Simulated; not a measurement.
# MoSc11Rh2Te4, r2SCAN: a self-consistent calculation at fixed positions

Program: an electronic-structure code (development build), plane waves with its own PAW datasets. The cell is a crystal's, with a point defect. It was generated, and needn't be a real material.

## Input

Lengths are in Å, energies in eV and positions fractional. Keys for the starting density, mixing and convergence are left out.

```yaml
crystal:
  lattice:
    - [3.830082, 6.330284, 0.163928]
    - [-3.912968, 6.472265, 3.769985]
    - [0.121585, 0.118056, 7.456621]
  atoms:
    - { symbol: Mo, position: [0.249821, 0.745199, 0.124023] }
    - { symbol: Sc, position: [0.245113, 0.745396, 0.615569] }
    - { symbol: Sc, position: [0.762514, 0.003683, 0.000831] }
    - { symbol: Sc, position: [0.750564, 0.018387, 0.491107] }
    - { symbol: Sc, position: [0.997935, 0.25632, 0.382312] }
    - { symbol: Sc, position: [0.983513, 0.249325, 0.877506] }
    - { symbol: Sc, position: [0.618144, 0.394434, 0.073611] }
    - { symbol: Sc, position: [0.615302, 0.390754, 0.549845] }
    - { symbol: Sc, position: [0.380327, 0.991511, 0.254352] }
    - { symbol: Sc, position: [0.424943, 0.97586, 0.770663] }
    - { symbol: Sc, position: [0.981461, 0.616556, 0.445295] }
    - { symbol: Sc, position: [0.006395, 0.607765, 0.942732] }
    - { symbol: Rh, position: [0.99496, 0.010959, 0.237451] }
    - { symbol: Rh, position: [0.994715, 0.999978, 0.753232] }
    - { symbol: Te, position: [0.340125, 0.328002, 0.338861] }
    - { symbol: Te, position: [0.32863, 0.345221, 0.818374] }
    - { symbol: Te, position: [0.648972, 0.679428, 0.15287] }
    - { symbol: Te, position: [0.674347, 0.655701, 0.680991] }
kpoints:
  mp_grid: { grid: [3, 3, 3], shift: [0.5, 0.0, 0.0] }
magnetization:
  spin_polarized: false
scf:
  occupations: { method: fermi_dirac }
  lower_state_search: "off"
hamiltonian:
  pseudopotentials: { kind: paw }
  xc: r2scan
basis:
  ecutwfc: 500
```

## Result

- Free energy: -69337.0187 eV per cell, -3852.0566 eV per atom (its zero depends on the PAW datasets)
- Energy extrapolated to zero smearing: -69336.7660 eV per cell
- Valence electrons: 233
- k-points at the start of the run: 14
- Spin: not polarised

Electrons near each atom are the smooth valence density's integral over a sphere (radii in Å: Mo 1.40, Sc 1.40, Rh 1.40, Te 1.40). The spheres may overlap, only waves up to 11 Å⁻¹ are summed, and the values aren't ionic charges.

| Atom | Electrons |
|---|---|
| Mo 1 | 12.49 |
| Sc 2 | 9.62 |
| Sc 3 | 9.77 |
| Sc 4 | 9.74 |
| Sc 5 | 9.67 |
| Sc 6 | 9.75 |
| Sc 7 | 9.62 |
| Sc 8 | 9.59 |
| Sc 9 | 9.51 |
| Sc 10 | 9.56 |
| Sc 11 | 9.54 |
| Sc 12 | 9.54 |
| Rh 13 | 16.55 |
| Rh 14 | 16.50 |
| Te 15 | 14.36 |
| Te 16 | 14.35 |
| Te 17 | 14.42 |
| Te 18 | 14.40 |

Long-wave Fourier components of the smooth valence density, as its integral over the cell times exp(-iG·r), in electrons:

| h k l | d, Å | Re | Im |
|---|---|---|---|
| 0 1 0 | 6.720 | 10.1 | 3.00 |
| 1 0 0 | 6.585 | 11.5 | 1.72 |
| 0 0 1 | 6.547 | 3.83 | -1.78 |
| 0 1 1 | 6.487 | 2.43 | 3.76 |
| 1 1 0 | 6.368 | 18.5 | -0.92 |
| 1 1 1 | 5.364 | 0.72 | -7.31 |
| 1 0 -1 | 5.135 | 4.13 | -1.85 |
| 1 0 1 | 4.269 | -2.86 | 0.70 |
| 1 -1 -1 | 4.120 | 1.00 | 3.06 |
| 1 2 1 | 4.119 | 1.00 | 0.81 |
| 1 1 -1 | 4.041 | 4.43 | 0.84 |
| 1 -1 0 | 3.900 | 29.9 | 1.06 |
| 0 1 -1 | 3.858 | 2.84 | 8.13 |
| 0 2 1 | 3.821 | 0.31 | 3.87 |

This state isn't known to be the ground state.
